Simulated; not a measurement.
# Pd2Rb2, PBEsol with spin-orbit coupling: a self-consistent calculation at fixed positions

Program: an electronic-structure code (development build), plane waves with its own PAW datasets. The cell is a known structure type with other elements put in, then strained and with its atoms displaced. It was generated, and needn't be a real material.

## Input

Lengths are in Å, energies in eV and positions fractional. Keys for the starting density, mixing and convergence are left out.

```yaml
crystal:
  lattice:
    - [2.689306, 4.608753, -0.02339]
    - [-2.634901, 4.577342, -0.003555]
    - [-0.021258, -0.016673, 5.519236]
  atoms:
    - { symbol: Pd, position: [0.004302, 0.976177, 0.983914] }
    - { symbol: Pd, position: [0.005861, 0.02036, 0.495661] }
    - { symbol: Rb, position: [0.360482, 0.344921, 0.230444] }
    - { symbol: Rb, position: [0.679942, 0.679669, 0.761755] }
kpoints:
  mp_grid: { grid: [4, 4, 3], shift: [0.0, 0.5, 0.5] }
magnetization:
  noncollinear: true
  spin_orbit: true
scf:
  occupations: { method: fermi_dirac, width: 0.022 }
hamiltonian:
  pseudopotentials: { kind: paw_fr }
  xc: pbesol
basis:
  ecutwfc: 420
```

## Result

- Free energy: -20250.8400 eV per cell, -5062.7100 eV per atom (its zero depends on the PAW datasets)
- Energy extrapolated to zero smearing: -20250.8303 eV per cell
- Valence electrons: 54
- k-points at the start of the run: 24
- Spin: spinor wavefunctions, with every site's spin moment under 0.01 μB

Electrons near each atom are the smooth valence density's integral over a sphere (radii in Å: Pd 1.40, Rb 1.40). The spheres may overlap, only waves up to 11 Å⁻¹ are summed, and the values aren't ionic charges.

| Atom | Electrons |
|---|---|
| Pd 1 | 17.14 |
| Pd 2 | 17.12 |
| Rb 3 | 7.48 |
| Rb 4 | 7.48 |

Long-wave Fourier components of the smooth valence density, as its integral over the cell times exp(-iG·r), in electrons:

| h k l | d, Å | Re | Im |
|---|---|---|---|
| 0 0 1 | 5.519 | 1.26 | 1.20 |
| 1 0 0 | 4.630 | 23.3 | -0.11 |
| 1 1 0 | 4.593 | 23.9 | 0.55 |
| 0 1 0 | 4.583 | 23.4 | 0.79 |
| 1 0 -1 | 3.564 | 7.79 | -2.03 |
| 1 1 -1 | 3.541 | -8.83 | 4.88 |
| 0 1 1 | 3.532 | -9.47 | 5.05 |
| 1 0 1 | 3.530 | -8.92 | 2.00 |
| 1 1 1 | 3.520 | 8.01 | 3.22 |
| 0 1 -1 | 3.520 | 8.25 | 1.83 |
| 0 0 2 | 2.760 | 14.3 | 2.43 |
| 2 1 0 | 2.668 | 27.3 | -3.35 |
| 1 -1 0 | 2.662 | 27.6 | -1.23 |
| 1 2 0 | 2.641 | 26.5 | -2.10 |

A later search on this cell and these settings reached a state 2.1 meV per atom lower, so the state above isn't the ground state.
